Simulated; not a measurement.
# SmPd2Ga2, a composed functional: a self-consistent calculation at fixed positions

Program: an electronic-structure code (development build), plane waves with its own PAW datasets. The cell is strained, with displaced atoms. It was generated, and needn't be a real material.

## Input

Lengths are in Å, energies in eV and positions fractional. Keys for the starting density, mixing and convergence are left out.

```yaml
crystal:
  lattice:
    - [-0.02934, 4.283649, -0.00957]
    - [4.300815, -0.02934, 0.005599]
    - [2.128825, 2.138972, -5.275403]
  atoms:
    - { symbol: Sm, position: [0.006903, 0.997106, 0.010674] }
    - { symbol: Pd, position: [0.737034, 0.28997, 0.490712] }
    - { symbol: Pd, position: [0.268841, 0.71342, 0.518724] }
    - { symbol: Ga, position: [0.327882, 0.372112, 0.305826] }
    - { symbol: Ga, position: [0.595625, 0.631007, 0.772019] }
kpoints:
  mp_grid: { grid: [5, 5, 4], shift: [0.5, 0.0, 0.0] }
magnetization:
  spin_polarized: false
scf:
  occupations: { method: fermi_dirac }
  lower_state_search: standard
hamiltonian:
  pseudopotentials: { kind: paw }
  xc: { exchange: r2scan, correlation: pbesol }
basis:
  ecutwfc: 500
```

## Result

- Free energy: -29846.2173 eV per cell, -5969.2435 eV per atom (its zero depends on the PAW datasets)
- Energy extrapolated to zero smearing: -29846.1195 eV per cell
- Valence electrons: 78
- k-points at the start of the run: 51
- Spin: not polarised

Electrons near each atom are the smooth valence density's integral over a sphere (radii in Å: Sm 1.40, Pd 1.40, Ga 1.40). The spheres may overlap, only waves up to 11 Å⁻¹ are summed, and the values aren't ionic charges.

| Atom | Electrons |
|---|---|
| Sm 1 | 13.61 |
| Pd 2 | 17.56 |
| Pd 3 | 17.56 |
| Ga 4 | 12.58 |
| Ga 5 | 12.22 |

Long-wave Fourier components of the smooth valence density, as its integral over the cell times exp(-iG·r), in electrons:

| h k l | d, Å | Re | Im |
|---|---|---|---|
| 0 0 1 | 5.273 | -20.7 | 0.66 |
| 0 1 0 | 3.986 | -10.1 | 0.42 |
| 0 1 1 | 3.979 | 2.00 | 2.70 |
| 1 0 1 | 3.975 | 2.08 | -1.42 |
| 1 0 0 | 3.962 | -5.40 | -3.71 |
| 1 -1 0 | 3.056 | 4.25 | 4.22 |
| 1 1 1 | 3.014 | 3.50 | 0.31 |
| 0 1 -1 | 2.725 | 28.1 | 3.98 |
| 1 0 2 | 2.723 | 15.3 | -4.37 |
| 0 1 2 | 2.718 | 18.8 | -7.57 |
| 1 0 -1 | 2.712 | 20.4 | 6.67 |
| 1 -1 1 | 2.650 | 25.3 | -1.73 |
| 1 -1 -1 | 2.638 | 25.8 | -0.60 |
| 0 0 2 | 2.637 | 13.3 | 5.59 |

This state isn't known to be the ground state.
